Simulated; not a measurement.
# Zn6C2H2, ωPBEh: a self-consistent calculation at fixed positions

Program: an electronic-structure code (development build), plane waves with its own PAW datasets. The cell is a known structure type with other elements put in, at an estimated volume. It was generated, and needn't be a real material.

## Input

Lengths are in Å, energies in eV and positions fractional. Keys for the starting density, mixing and convergence are left out.

```yaml
crystal:
  lattice:
    - [2.585604, 4.478396, 0.0]
    - [-2.585604, 4.478396, 0.0]
    - [0.0, 0.0, 5.958065]
  atoms:
    - { symbol: Zn, position: [0.69118, 0.94259, 0.0] }
    - { symbol: Zn, position: [0.05741, 0.63377, 0.5] }
    - { symbol: Zn, position: [0.36623, 0.69118, 0.0] }
    - { symbol: Zn, position: [0.30882, 0.05741, 0.5] }
    - { symbol: Zn, position: [0.94259, 0.36623, 0.0] }
    - { symbol: Zn, position: [0.63377, 0.30882, 0.5] }
    - { symbol: C, position: [0.6667, 0.6666, 0.084] }
    - { symbol: C, position: [0.3334, 0.3333, 0.584] }
    - { symbol: H, position: [0.6667, 0.6666, 0.232] }
    - { symbol: H, position: [0.3334, 0.3333, 0.732] }
kpoints:
  mp_grid: { grid: [2, 2, 2], shift: [0, 0, 0] }
magnetization:
  spin_polarized: false
scf:
  occupations: { method: fermi_dirac, width: 0.0358 }
hamiltonian:
  pseudopotentials: { kind: paw }
  xc: wpbeh
basis:
  ecutwfc: 420
```

## Result

The hybrid ran on the mesh above. Its free energy and density were then corrected to a 4×4×3 mesh, by adding the change that a PBE run showed between the two meshes.

- Free energy: -20427.7658 eV per cell, -2042.7766 eV per atom (its zero depends on the PAW datasets)
- Valence electrons: 82
- k-points at the start of the run: 8
- Spin: not polarised

Electrons near each atom are the smooth valence density's integral over a sphere (radii in Å: Zn 1.40, C 1.06, H 0.66). The spheres may overlap, only waves up to 11 Å⁻¹ are summed, and the values aren't ionic charges.

| Atom | Electrons |
|---|---|
| Zn 1 | 11.94 |
| Zn 2 | 11.96 |
| Zn 3 | 11.97 |
| Zn 4 | 11.94 |
| Zn 5 | 11.96 |
| Zn 6 | 11.97 |
| C 7 | 5.43 |
| C 8 | 5.43 |
| H 9 | 1.21 |
| H 10 | 1.21 |

Long-wave Fourier components of the smooth valence density, as its integral over the cell times exp(-iG·r), in electrons:

| h k l | d, Å | Re | Im |
|---|---|---|---|
| 0 1 0 | 4.478 | -5.83 | 0.00 |
| 1 0 0 | 4.478 | -5.81 | 0.01 |
| 1 1 0 | 4.478 | -5.81 | -0.01 |
| 0 1 1 | 3.580 | 3.84 | 14.5 |
| 0 1 -1 | 3.580 | -3.83 | 14.5 |
| 1 0 1 | 3.580 | 3.84 | 14.5 |
| 1 0 -1 | 3.580 | -3.83 | 14.5 |
| 1 1 1 | 3.580 | -3.83 | -14.5 |
| 1 1 -1 | 3.580 | 3.84 | -14.5 |
| 0 0 2 | 2.979 | 51.8 | -4.93 |
| 1 -1 0 | 2.586 | -15.0 | 0.00 |
| 1 2 0 | 2.586 | -15.0 | 0.00 |
| 2 1 0 | 2.586 | -15.0 | 0.00 |
| 0 1 2 | 2.480 | -1.97 | 2.05 |

This state isn't known to be the ground state.
